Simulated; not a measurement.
# Si8Sn8Sr12, a composed functional: a self-consistent calculation at fixed positions

Program: an electronic-structure code (development build), plane waves with its own PAW datasets. The cell is disordered. It was generated, and needn't be a real material.

## Input

Lengths are in Å, energies in eV and positions fractional. Keys for the starting density, mixing and convergence are left out.

```yaml
crystal:
  lattice:
    - [9.037987, -0.220658, 0.455204]
    - [2.430148, 9.581196, 2.003861]
    - [1.493708, 0.760062, 10.317078]
  atoms:
    - { symbol: Si, position: [0.023004, 0.146545, 0.254787] }
    - { symbol: Si, position: [0.981756, 0.695745, 0.408518] }
    - { symbol: Si, position: [0.264026, 0.881734, 0.859988] }
    - { symbol: Si, position: [0.925475, 0.316927, 0.440033] }
    - { symbol: Si, position: [0.533442, 0.730738, 0.829101] }
    - { symbol: Si, position: [0.963129, 0.999907, 0.500135] }
    - { symbol: Si, position: [0.225535, 0.824247, 0.340778] }
    - { symbol: Si, position: [0.890569, 0.995936, 0.784908] }
    - { symbol: Sn, position: [0.116088, 0.130733, 0.615917] }
    - { symbol: Sn, position: [0.295719, 0.229281, 0.759561] }
    - { symbol: Sn, position: [0.681948, 0.108535, 0.411459] }
    - { symbol: Sn, position: [0.058698, 0.25889, 0.980358] }
    - { symbol: Sn, position: [0.780579, 0.17773, 0.94698] }
    - { symbol: Sn, position: [0.541802, 0.238878, 0.163828] }
    - { symbol: Sn, position: [0.486415, 0.996621, 0.659545] }
    - { symbol: Sn, position: [0.292963, 0.1194, 0.352716] }
    - { symbol: Sr, position: [0.387121, 0.035193, 0.056707] }
    - { symbol: Sr, position: [0.071446, 0.470757, 0.16025] }
    - { symbol: Sr, position: [0.307387, 0.475175, 0.473728] }
    - { symbol: Sr, position: [0.573563, 0.639902, 0.56648] }
    - { symbol: Sr, position: [0.099817, 0.720935, 0.733638] }
    - { symbol: Sr, position: [0.742335, 0.486339, 0.004382] }
    - { symbol: Sr, position: [0.711032, 0.728415, 0.208842] }
    - { symbol: Sr, position: [0.371825, 0.663925, 0.12177] }
    - { symbol: Sr, position: [0.938686, 0.446035, 0.677972] }
    - { symbol: Sr, position: [0.651543, 0.255476, 0.65826] }
    - { symbol: Sr, position: [0.398324, 0.44676, 0.89188] }
    - { symbol: Sr, position: [0.022881, 0.920635, 0.10816] }
kpoints:
  mp_grid: { grid: [2, 2, 2], shift: [0.0, 0.0, 0.5] }
magnetization:
  spin_polarized: false
scf:
  occupations: { method: fermi_dirac }
  lower_state_search: "off"
hamiltonian:
  pseudopotentials: { kind: paw }
  xc: { exchange: r2scan, correlation: pbesol }
basis:
  ecutwfc: 500
```

## Result

- Free energy: -96250.6220 eV per cell, -3437.5222 eV per atom (its zero depends on the PAW datasets)
- Energy extrapolated to zero smearing: -96250.3428 eV per cell
- Valence electrons: 264
- k-points at the start of the run: 4
- Spin: not polarised

Electrons near each atom are the smooth valence density's integral over a sphere (radii in Å: Si 1.40, Sn 1.40, Sr 1.40). The spheres may overlap, only waves up to 11 Å⁻¹ are summed, and the values aren't ionic charges.

| Atom | Electrons |
|---|---|
| Si 1 | 3.18 |
| Si 2 | 2.98 |
| Si 3 | 3.15 |
| Si 4 | 3.07 |
| Si 5 | 3.20 |
| Si 6 | 3.06 |
| Si 7 | 3.01 |
| Si 8 | 3.05 |
| Sn 9 | 12.29 |
| Sn 10 | 12.38 |
| Sn 11 | 12.18 |
| Sn 12 | 12.39 |
| Sn 13 | 12.33 |
| Sn 14 | 12.31 |
| Sn 15 | 12.23 |
| Sn 16 | 12.19 |
| Sr 17 | 8.07 |
| Sr 18 | 8.07 |
| Sr 19 | 8.03 |
| Sr 20 | 8.02 |
| Sr 21 | 8.01 |
| Sr 22 | 8.11 |
| Sr 23 | 8.00 |
| Sr 24 | 8.13 |
| Sr 25 | 8.08 |
| Sr 26 | 8.15 |
| Sr 27 | 8.09 |
| Sr 28 | 8.10 |

Long-wave Fourier components of the smooth valence density, as its integral over the cell times exp(-iG·r), in electrons:

| h k l | d, Å | Re | Im |
|---|---|---|---|
| 0 0 1 | 9.885 | 8.25 | 10.6 |
| 0 1 0 | 9.462 | 19.4 | -55.1 |
| 1 0 0 | 8.738 | -7.33 | -17.3 |
| 0 1 1 | 7.988 | -2.28 | -6.70 |
| 1 1 0 | 7.095 | -5.26 | -7.71 |
| 1 0 1 | 7.022 | 12.2 | 6.79 |
| 1 1 1 | 6.849 | 24.2 | -8.08 |
| 1 0 -1 | 6.157 | -0.16 | 1.80 |
| 0 1 -1 | 6.071 | -24.1 | -3.12 |
| 1 -1 0 | 5.906 | -4.06 | -4.02 |
| 1 -1 -1 | 5.255 | 2.74 | 1.48 |
| 1 1 -1 | 5.071 | 2.83 | -4.81 |
| 0 1 2 | 4.960 | 3.25 | -9.47 |
| 0 0 2 | 4.943 | 3.19 | -25.0 |

This state isn't known to be the ground state.
